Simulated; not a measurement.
# Cs2Mn2Cl6, HSE06: a self-consistent calculation at fixed positions

Program: an electronic-structure code (development build), plane waves with its own PAW datasets. The cell is a known structure type with other elements put in, then strained and with its atoms displaced. It was generated, and needn't be a real material.

## Input

Lengths are in Å, energies in eV and positions fractional. Keys for the starting density, mixing and convergence are left out.

```yaml
crystal:
  lattice:
    - [3.61914, 6.262796, 0.011151]
    - [-3.546625, 6.22093, 0.008338]
    - [0.002413, 0.009652, 6.10751]
  atoms:
    - { symbol: Cs, position: [0.331554, 0.335991, 0.762126] }
    - { symbol: Cs, position: [0.675695, 0.659666, 0.270052] }
    - { symbol: Mn, position: [0.990358, 0.00735, 0.013102] }
    - { symbol: Mn, position: [0.006802, 0.993938, 0.496231] }
    - { symbol: Cl, position: [0.158877, 0.696941, 0.287121] }
    - { symbol: Cl, position: [0.311886, 0.842445, 0.777084] }
    - { symbol: Cl, position: [0.148713, 0.150223, 0.26098] }
    - { symbol: Cl, position: [0.842698, 0.311235, 0.802768] }
    - { symbol: Cl, position: [0.681933, 0.167193, 0.290105] }
    - { symbol: Cl, position: [0.853075, 0.83447, 0.777264] }
kpoints:
  mp_grid: { grid: [2, 2, 2], shift: [0, 0, 0] }
magnetization:
  spin_polarized: false
scf:
  occupations: { method: gaussian, width: 0.1158 }
hamiltonian:
  pseudopotentials: { kind: paw }
  xc: hse06
basis:
  ecutwfc: 420
```

## Result

The hybrid ran on the mesh above. Its free energy and density were then corrected to a 3×3×3 mesh, by adding the change that a PBE run showed between the two meshes.

- Free energy: -25638.4311 eV per cell, -2563.8431 eV per atom (its zero depends on the PAW datasets)
- Valence electrons: 90
- k-points at the start of the run: 8
- Spin: not polarised

Electrons near each atom are the smooth valence density's integral over a sphere (radii in Å: Cs 1.40, Mn 1.40, Cl 1.28). The spheres may overlap, only waves up to 11 Å⁻¹ are summed, and the values aren't ionic charges.

| Atom | Electrons |
|---|---|
| Cs 1 | 6.69 |
| Cs 2 | 6.69 |
| Mn 3 | 14.31 |
| Mn 4 | 14.32 |
| Cl 5 | 6.31 |
| Cl 6 | 6.24 |
| Cl 7 | 6.29 |
| Cl 8 | 6.28 |
| Cl 9 | 6.26 |
| Cl 10 | 6.25 |

Long-wave Fourier components of the smooth valence density, as its integral over the cell times exp(-iG·r), in electrons:

| h k l | d, Å | Re | Im |
|---|---|---|---|
| 1 0 0 | 6.246 | 29.7 | 0.23 |
| 1 1 0 | 6.242 | 30.2 | -0.28 |
| 0 1 0 | 6.183 | 28.6 | 0.04 |
| 0 0 1 | 6.107 | 0.34 | -1.51 |
| 1 1 1 | 4.372 | -2.43 | -3.83 |
| 1 0 1 | 4.372 | 2.77 | 0.34 |
| 1 0 -1 | 4.362 | -1.04 | 3.20 |
| 1 1 -1 | 4.358 | 2.09 | 0.19 |
| 0 1 1 | 4.347 | 0.76 | -3.25 |
| 0 1 -1 | 4.343 | -0.89 | -0.15 |
| 2 1 0 | 3.617 | 22.5 | -0.65 |
| 1 -1 0 | 3.583 | 22.0 | -1.08 |
| 1 2 0 | 3.580 | 22.5 | -0.60 |
| 2 0 0 | 3.123 | 7.22 | 0.38 |

This state isn't known to be the ground state.
